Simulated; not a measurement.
# TeSc, r2SCAN: a self-consistent calculation at fixed positions

Program: an electronic-structure code (development build), plane waves with its own PAW datasets. The cell is a known structure type with other elements put in, at an estimated volume. It was generated, and needn't be a real material.

## Input

Lengths are in Å, energies in eV and positions fractional. Keys for the starting density, mixing and convergence are left out.

```yaml
crystal:
  lattice:
    - [0.0, 2.886034, 2.886034]
    - [2.886034, 0.0, 2.886034]
    - [2.886034, 2.886034, 0.0]
  atoms:
    - { symbol: Te, position: [0.5, 0.5, 0.5] }
    - { symbol: Sc, position: [0.0, 0.0, 0.0] }
kpoints:
  mp_grid: { grid: [5, 5, 5], shift: [0.0, 0.0, 0.0] }
magnetization:
  spin_polarized: false
scf:
  occupations: { method: fermi_dirac }
  lower_state_search: "off"
hamiltonian:
  pseudopotentials: { kind: paw }
  xc: r2scan
basis:
  ecutwfc: 500
```

## Result

- Free energy: -9137.9625 eV per cell, -4568.9813 eV per atom (its zero depends on the PAW datasets)
- Energy extrapolated to zero smearing: -9137.9378 eV per cell
- Valence electrons: 27
- k-points at the start of the run: 10
- Spin: not polarised

Electrons near each atom are the smooth valence density's integral over a sphere (radii in Å: Te 1.40, Sc 1.40). The spheres may overlap, only waves up to 11 Å⁻¹ are summed, and the values aren't ionic charges.

| Atom | Electrons |
|---|---|
| Te 1 | 14.39 |
| Sc 2 | 9.57 |

Long-wave Fourier components of the smooth valence density, as the integral over the cell of the density times exp(-iG·r), in electrons:

| h k l | d, Å | Re | Im |
|---|---|---|---|
| 0 0 1 | 3.333 | -3.44 | 0.00 |
| 0 1 0 | 3.333 | -3.44 | 0.00 |
| 1 0 0 | 3.333 | -3.44 | 0.00 |
| 1 1 1 | 3.333 | -3.44 | 0.00 |
| 0 1 1 | 2.886 | 15.2 | 0.00 |
| 1 0 1 | 2.886 | 15.2 | 0.00 |
| 1 1 0 | 2.886 | 15.2 | 0.00 |
| 1 2 1 | 2.041 | 10.3 | 0.00 |
| 2 1 1 | 2.041 | 10.3 | 0.00 |
| 0 1 -1 | 2.041 | 10.3 | 0.00 |
| 1 0 -1 | 2.041 | 10.3 | 0.00 |
| 1 1 2 | 2.041 | 10.3 | 0.00 |
| 1 -1 0 | 2.041 | 10.3 | 0.00 |
| 0 1 2 | 1.740 | -1.53 | 0.00 |

This state isn't known to be the ground state.
